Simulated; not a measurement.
# Co4O4H4F4, a composed functional: a self-consistent calculation at fixed positions

Program: an electronic-structure code (development build), plane waves with its own PAW datasets. The cell is a known structure type with other elements put in, at an estimated volume. It was generated, and needn't be a real material.

## Input

Lengths are in Å, energies in eV and positions fractional. Keys for the starting density, mixing and convergence are left out.

```yaml
crystal:
  lattice:
    - [9.583993, 0.0, 0.0]
    - [0.0, 2.906732, 0.0]
    - [0.0, 0.0, 4.424007]
  atoms:
    - { symbol: Co, position: [0.1322, 0.75, 0.5109], spin: 3.0 }
    - { symbol: Co, position: [0.3678, 0.25, 0.0109], spin: -3.0 }
    - { symbol: Co, position: [0.6322, 0.75, 0.9891], spin: 3.0 }
    - { symbol: Co, position: [0.8678, 0.25, 0.4891], spin: -3.0 }
    - { symbol: O, position: [0.4517, 0.75, 0.7816] }
    - { symbol: O, position: [0.0483, 0.25, 0.2816] }
    - { symbol: O, position: [0.9517, 0.75, 0.7184] }
    - { symbol: O, position: [0.5483, 0.25, 0.2184] }
    - { symbol: H, position: [0.9247, 0.75, 0.916] }
    - { symbol: H, position: [0.5753, 0.25, 0.416] }
    - { symbol: H, position: [0.4247, 0.75, 0.584] }
    - { symbol: H, position: [0.0753, 0.25, 0.084] }
    - { symbol: F, position: [0.2047, 0.25, 0.7473] }
    - { symbol: F, position: [0.2953, 0.75, 0.2473] }
    - { symbol: F, position: [0.7047, 0.25, 0.7527] }
    - { symbol: F, position: [0.7953, 0.75, 0.2527] }
kpoints:
  mp_grid: { grid: [2, 6, 4], shift: [0.0, 0.0, 0.0] }
magnetization:
  spin_polarized: true
scf:
  occupations: { method: fermi_dirac }
hamiltonian:
  pseudopotentials: { kind: paw }
  xc:
    exchange: { pbe: { weight: 1.0, kappa: 1.013, mu: 0.1127 } }
    correlation: lda
basis:
  ecutwfc: 420
```

## Result

- Free energy: -26008.1179 eV per cell, -1625.5074 eV per atom (its zero depends on the PAW datasets)
- Energy extrapolated to zero smearing: -26007.9340 eV per cell
- Valence electrons: 124
- k-points at the start of the run: 24
- Spin: collinear
- Total spin moment of the cell: about 3.7 μB

Electrons near each atom are the smooth valence density's integral over a sphere (radii in Å: Co 1.39, O 0.95, H 0.66, F 0.96). The spheres may overlap, only waves up to 11 Å⁻¹ are summed, and the values aren't ionic charges. The spin moments are the program's own, from other spheres that don't overlap.

| Atom | Electrons | Spin moment, μB |
|---|---|---|
| Co 1 | 17.47 | 2.27 |
| Co 2 | 17.53 | -0.78 |
| Co 3 | 17.47 | 2.27 |
| Co 4 | 17.53 | -0.78 |
| O 5 | 6.00 | 0.01 |
| O 6 | 6.02 | 0.04 |
| O 7 | 6.00 | 0.01 |
| O 8 | 6.02 | 0.04 |
| H 9 | 1.22 | 0.00 |
| H 10 | 1.22 | 0.00 |
| H 11 | 1.22 | 0.00 |
| H 12 | 1.22 | 0.00 |
| F 13 | 6.81 | 0.07 |
| F 14 | 6.80 | 0.02 |
| F 15 | 6.81 | 0.07 |
| F 16 | 6.80 | 0.02 |

Long-wave Fourier components of the smooth valence density, as its integral over the cell times exp(-iG·r), in electrons:

| h k l | d, Å | Re | Im |
|---|---|---|---|
| 2 0 0 | 4.792 | -7.26 | 0.02 |
| 0 0 1 | 4.424 | 0.00 | -0.03 |
| 1 0 1 | 4.017 | -39.9 | -0.04 |
| 1 0 -1 | 4.017 | -39.9 | -0.04 |
| 2 0 1 | 3.251 | 4.21 | -0.03 |
| 2 0 -1 | 3.251 | -4.21 | 0.03 |
| 0 1 0 | 2.907 | 0.00 | -0.06 |
| 3 0 1 | 2.590 | 35.4 | -0.01 |
| 3 0 -1 | 2.590 | 35.4 | -0.01 |
| 2 1 0 | 2.485 | 24.4 | 0.00 |
| 2 -1 0 | 2.485 | -24.4 | 0.00 |
| 0 1 1 | 2.429 | 0.15 | 0.00 |
| 0 1 -1 | 2.429 | -0.15 | 0.00 |
| 4 0 0 | 2.396 | -30.9 | -0.02 |

This state isn't known to be the ground state.
